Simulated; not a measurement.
# Pt4Sb8, a composed functional: a self-consistent calculation at fixed positions

Program: an electronic-structure code (development build), plane waves with its own PAW datasets. The cell is a known structure type with other elements put in, at an estimated volume, with no exact symmetry. It was generated, and needn't be a real material.

## Input

Lengths are in Å, energies in eV and positions fractional. Keys for the starting density, mixing and convergence are left out.

```yaml
crystal:
  lattice:
    - [6.29452673, -0.06268084, -0.03271849]
    - [-0.06268084, 6.50722771, 0.10064167]
    - [-0.03271849, 0.10064167, 6.18971162]
  atoms:
    - { symbol: Pt, position: [0.009578, 0.05991, 0.999542] }
    - { symbol: Pt, position: [0.496691, 0.989437, 0.513352] }
    - { symbol: Pt, position: [0.500797, 0.480809, 0.015211] }
    - { symbol: Pt, position: [0.992532, 0.467307, 0.478371] }
    - { symbol: Sb, position: [0.361507, 0.328223, 0.389683] }
    - { symbol: Sb, position: [0.096547, 0.572095, 0.912282] }
    - { symbol: Sb, position: [0.889078, 0.115225, 0.654691] }
    - { symbol: Sb, position: [0.5931, 0.854355, 0.130026] }
    - { symbol: Sb, position: [0.58493, 0.630523, 0.613481] }
    - { symbol: Sb, position: [0.888821, 0.375973, 0.141678] }
    - { symbol: Sb, position: [0.110773, 0.865975, 0.404155] }
    - { symbol: Sb, position: [0.384753, 0.081033, 0.904609] }
kpoints:
  mp_grid: { grid: [3, 3, 3], shift: [0.0, 0.5, 0.5] }
magnetization:
  spin_polarized: false
scf:
  occupations: { method: fermi_dirac }
  lower_state_search: "off"
hamiltonian:
  pseudopotentials: { kind: paw }
  xc:
    exchange: { pbe: { weight: 1.0, kappa: 1.078, mu: 0.1058 } }
    correlation: { pbe: { weight: 1.0, beta: 0.0834 } }
basis:
  ecutwfc: 420
```

## Result

- Free energy: -100336.6722 eV per cell, -8361.3894 eV per atom (its zero depends on the PAW datasets)
- Energy extrapolated to zero smearing: -100336.6366 eV per cell
- Valence electrons: 192
- k-points at the start of the run: 14
- Spin: not polarised

Electrons near each atom are the smooth valence density's integral over a sphere (radii in Å: Pt 1.40, Sb 1.40). The spheres may overlap, only waves up to 11 Å⁻¹ are summed, and the values aren't ionic charges.

| Atom | Electrons |
|---|---|
| Pt 1 | 17.47 |
| Pt 2 | 17.39 |
| Pt 3 | 17.16 |
| Pt 4 | 17.38 |
| Sb 5 | 13.34 |
| Sb 6 | 13.37 |
| Sb 7 | 13.52 |
| Sb 8 | 13.37 |
| Sb 9 | 13.23 |
| Sb 10 | 13.95 |
| Sb 11 | 13.20 |
| Sb 12 | 13.50 |

Long-wave Fourier components of the smooth valence density, as its integral over the cell times exp(-iG·r), in electrons:

| h k l | d, Å | Re | Im |
|---|---|---|---|
| 0 1 0 | 6.504 | 0.99 | -10.4 |
| 1 0 0 | 6.293 | 0.39 | -4.23 |
| 0 0 1 | 6.187 | 1.16 | -4.15 |
| 1 -1 0 | 4.567 | -3.70 | 9.62 |
| 0 1 1 | 4.555 | -3.68 | 1.56 |
| 1 1 0 | 4.480 | -8.52 | -15.9 |
| 1 0 -1 | 4.434 | 2.43 | 1.15 |
| 0 1 -1 | 4.414 | -2.51 | -12.5 |
| 1 0 1 | 4.390 | -0.45 | -0.73 |
| 1 -1 -1 | 3.727 | 19.8 | 1.01 |
| 1 1 1 | 3.654 | 15.8 | 2.18 |
| 1 -1 1 | 3.624 | 10.4 | 4.67 |
| 1 1 -1 | 3.603 | 16.2 | -8.88 |
| 0 2 0 | 3.252 | 44.7 | 2.56 |

This state isn't known to be the ground state.
